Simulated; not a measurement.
# Ni2B6V2, PBE: a self-consistent calculation at fixed positions

Program: an electronic-structure code (development build), plane waves with its own PAW datasets. The cell is a known structure type with other elements put in, then strained and with its atoms displaced. It was generated, and needn't be a real material.

## Input

Lengths are in Å, energies in eV and positions fractional. Keys for the starting density, mixing and convergence are left out.

```yaml
crystal:
  lattice:
    - [3.050793, -0.009743, -0.016783]
    - [1.553519, -8.792324, 0.004632]
    - [0.016452, 0.004423, -3.008484]
  atoms:
    - { symbol: Ni, position: [0.191682, 0.590925, 0.758595] }
    - { symbol: Ni, position: [0.78533, 0.400919, 0.24159] }
    - { symbol: B, position: [0.671681, 0.700345, 0.743687] }
    - { symbol: B, position: [0.344713, 0.308942, 0.23714] }
    - { symbol: V, position: [0.944111, 0.145847, 0.732531] }
    - { symbol: V, position: [0.036216, 0.851527, 0.263872] }
    - { symbol: B, position: [0.360352, 0.344627, 0.742722] }
    - { symbol: B, position: [0.65766, 0.652707, 0.281478] }
    - { symbol: B, position: [0.526715, 0.940487, 0.752745] }
    - { symbol: B, position: [0.482645, 0.044468, 0.263139] }
kpoints:
  mp_grid: { grid: [6, 2, 6], shift: [0.5, 0.0, 0.5] }
magnetization:
  spin_polarized: false
scf:
  occupations: { method: fermi_dirac }
  lower_state_search: "off"
hamiltonian:
  pseudopotentials: { kind: paw }
  xc: pbe
basis:
  ecutwfc: 420
```

## Result

- Free energy: -18440.3009 eV per cell, -1844.0301 eV per atom (its zero depends on the PAW datasets)
- Energy extrapolated to zero smearing: -18440.2262 eV per cell
- Valence electrons: 80
- k-points at the start of the run: 36
- Spin: not polarised

Electrons near each atom are the smooth valence density's integral over a sphere (radii in Å: Ni 1.38, B 1.15, V 1.40). The spheres may overlap, only waves up to 11 Å⁻¹ are summed, and the values aren't ionic charges.

| Atom | Electrons |
|---|---|
| Ni 1 | 18.74 |
| Ni 2 | 18.94 |
| B 3 | 4.16 |
| B 4 | 4.37 |
| V 5 | 12.57 |
| V 6 | 12.72 |
| B 7 | 3.73 |
| B 8 | 3.65 |
| B 9 | 3.32 |
| B 10 | 3.29 |

Long-wave Fourier components of the smooth valence density, as its integral over the cell times exp(-iG·r), in electrons:

| h k l | d, Å | Re | Im |
|---|---|---|---|
| 0 1 0 | 8.787 | -13.7 | -0.34 |
| 0 2 0 | 4.394 | 4.31 | 0.98 |
| 1 1 0 | 3.009 | 16.0 | 1.94 |
| 0 0 1 | 3.008 | -0.64 | 0.02 |
| 1 0 0 | 3.002 | 17.9 | 1.85 |
| 0 3 0 | 2.929 | -2.69 | 0.15 |
| 0 1 -1 | 2.849 | 1.29 | 0.06 |
| 0 1 1 | 2.844 | -5.40 | -0.46 |
| 1 2 0 | 2.713 | -17.4 | -3.00 |
| 1 -1 0 | 2.699 | -11.9 | -0.72 |
| 0 2 -1 | 2.486 | -33.8 | -0.66 |
| 0 2 1 | 2.479 | 35.5 | 1.66 |
| 1 3 0 | 2.311 | 10.0 | 2.49 |
| 1 -2 0 | 2.297 | 13.8 | 0.41 |

This state isn't known to be the ground state.
